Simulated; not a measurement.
# LuN3, r2SCAN: a self-consistent calculation at fixed positions

Program: an electronic-structure code (development build), plane waves with its own PAW datasets. The cell is a known structure type with other elements put in, at an estimated volume. It was generated, and needn't be a real material.

## Input

Lengths are in Å, energies in eV and positions fractional. Keys for the starting density, mixing and convergence are left out.

```yaml
crystal:
  lattice:
    - [0.0, 3.158393, 3.158393]
    - [3.158393, 0.0, 3.158393]
    - [3.158393, 3.158393, 0.0]
  atoms:
    - { symbol: Lu, position: [0.0, 0.0, 0.0] }
    - { symbol: "N", position: [0.25, 0.25, 0.25] }
    - { symbol: "N", position: [0.75, 0.75, 0.75] }
    - { symbol: "N", position: [0.5, 0.5, 0.5] }
kpoints:
  mp_grid: { grid: [5, 5, 5], shift: [0.0, 0.0, 0.0] }
magnetization:
  spin_polarized: false
scf:
  occupations: { method: fermi_dirac }
  lower_state_search: "off"
hamiltonian:
  pseudopotentials: { kind: paw }
  xc: r2scan
basis:
  ecutwfc: 500
```

## Result

- Free energy: -15889.5391 eV per cell, -3972.3848 eV per atom (its zero depends on the PAW datasets)
- Energy extrapolated to zero smearing: -15889.4710 eV per cell
- Valence electrons: 40
- k-points at the start of the run: 10
- Spin: not polarised

Electrons near each atom are the smooth valence density's integral over a sphere (radii in Å: Lu 1.40, N 1.02). The spheres may overlap, only waves up to 11 Å⁻¹ are summed, and the values aren't ionic charges.

| Atom | Electrons |
|---|---|
| Lu 1 | 22.44 |
| N 2 | 4.33 |
| N 3 | 4.33 |
| N 4 | 4.09 |

Long-wave Fourier components of the smooth valence density, as its integral over the cell times exp(-iG·r), in electrons:

| h k l | d, Å | Re | Im |
|---|---|---|---|
| 0 0 1 | 3.647 | 15.1 | 0.00 |
| 0 1 0 | 3.647 | 15.1 | 0.00 |
| 1 0 0 | 3.647 | 15.1 | 0.00 |
| 1 1 1 | 3.647 | 15.1 | 0.00 |
| 0 1 1 | 3.158 | 14.0 | 0.00 |
| 1 0 1 | 3.158 | 14.0 | 0.00 |
| 1 1 0 | 3.158 | 14.0 | 0.00 |
| 0 1 -1 | 2.233 | 20.8 | 0.00 |
| 1 0 -1 | 2.233 | 20.8 | 0.00 |
| 1 1 2 | 2.233 | 20.8 | 0.00 |
| 1 2 1 | 2.233 | 20.8 | 0.00 |
| 1 -1 0 | 2.233 | 20.8 | 0.00 |
| 2 1 1 | 2.233 | 20.8 | 0.00 |
| 0 1 2 | 1.905 | 10.3 | 0.00 |

This state isn't known to be the ground state.
